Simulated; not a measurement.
# SbAg2Tb, PBE: a self-consistent calculation at fixed positions

Program: an electronic-structure code (development build), plane waves with its own PAW datasets. The cell is a known structure type with other elements put in, then strained and with its atoms displaced. It was generated, and needn't be a real material.

## Input

Lengths are in Å, energies in eV and positions fractional. Keys for the starting density, mixing and convergence are left out.

```yaml
crystal:
  lattice:
    - [0.04939, 3.582533, 3.604136]
    - [3.671249, -0.011833, 3.665359]
    - [3.635998, 3.608505, 0.023418]
  atoms:
    - { symbol: Sb, position: [0.496266, 0.431843, 0.499085] }
    - { symbol: Ag, position: [0.229039, 0.208715, 0.263448] }
    - { symbol: Ag, position: [0.685506, 0.786445, 0.794036] }
    - { symbol: Tb, position: [0.019281, 0.987145, 0.034205] }
kpoints:
  mp_grid: { grid: [5, 4, 4], shift: [0.0, 0.5, 0.5] }
magnetization:
  spin_polarized: false
scf:
  occupations: { method: fermi_dirac }
  lower_state_search: "off"
hamiltonian:
  pseudopotentials: { kind: paw }
  xc: pbe
basis:
  ecutwfc: 420
```

## Result

- Free energy: -31605.2339 eV per cell, -7901.3085 eV per atom (its zero depends on the PAW datasets)
- Energy extrapolated to zero smearing: -31604.8053 eV per cell
- Valence electrons: 72
- k-points at the start of the run: 40
- Spin: not polarised

Electrons near each atom are the smooth valence density's integral over a sphere (radii in Å: Sb 1.40, Ag 1.40, Tb 1.40). The spheres may overlap, only waves up to 11 Å⁻¹ are summed, and the values aren't ionic charges.

| Atom | Electrons |
|---|---|
| Sb 1 | 13.06 |
| Ag 2 | 18.08 |
| Ag 3 | 18.11 |
| Tb 4 | 16.92 |

Long-wave Fourier components of the smooth valence density, as its integral over the cell times exp(-iG·r), in electrons:

| h k l | d, Å | Re | Im |
|---|---|---|---|
| 0 1 0 | 4.219 | 11.5 | -3.39 |
| 1 1 1 | 4.200 | -2.30 | -9.20 |
| 0 0 1 | 4.165 | 5.68 | -3.64 |
| 1 0 0 | 4.125 | -0.96 | -3.10 |
| 0 1 1 | 3.628 | -4.08 | 6.89 |
| 1 1 0 | 3.622 | -4.76 | -4.06 |
| 1 0 1 | 3.601 | -5.63 | -6.59 |
| 1 2 1 | 2.594 | 35.1 | 6.55 |
| 0 1 -1 | 2.567 | 38.4 | 10.4 |
| 1 1 2 | 2.561 | 37.0 | -2.86 |
| 1 -1 0 | 2.551 | 36.8 | 0.12 |
| 2 1 1 | 2.541 | 36.5 | 7.76 |
| 1 0 -1 | 2.534 | 36.8 | 10.3 |
| 1 2 0 | 2.203 | -1.58 | -6.59 |

This state isn't known to be the ground state.
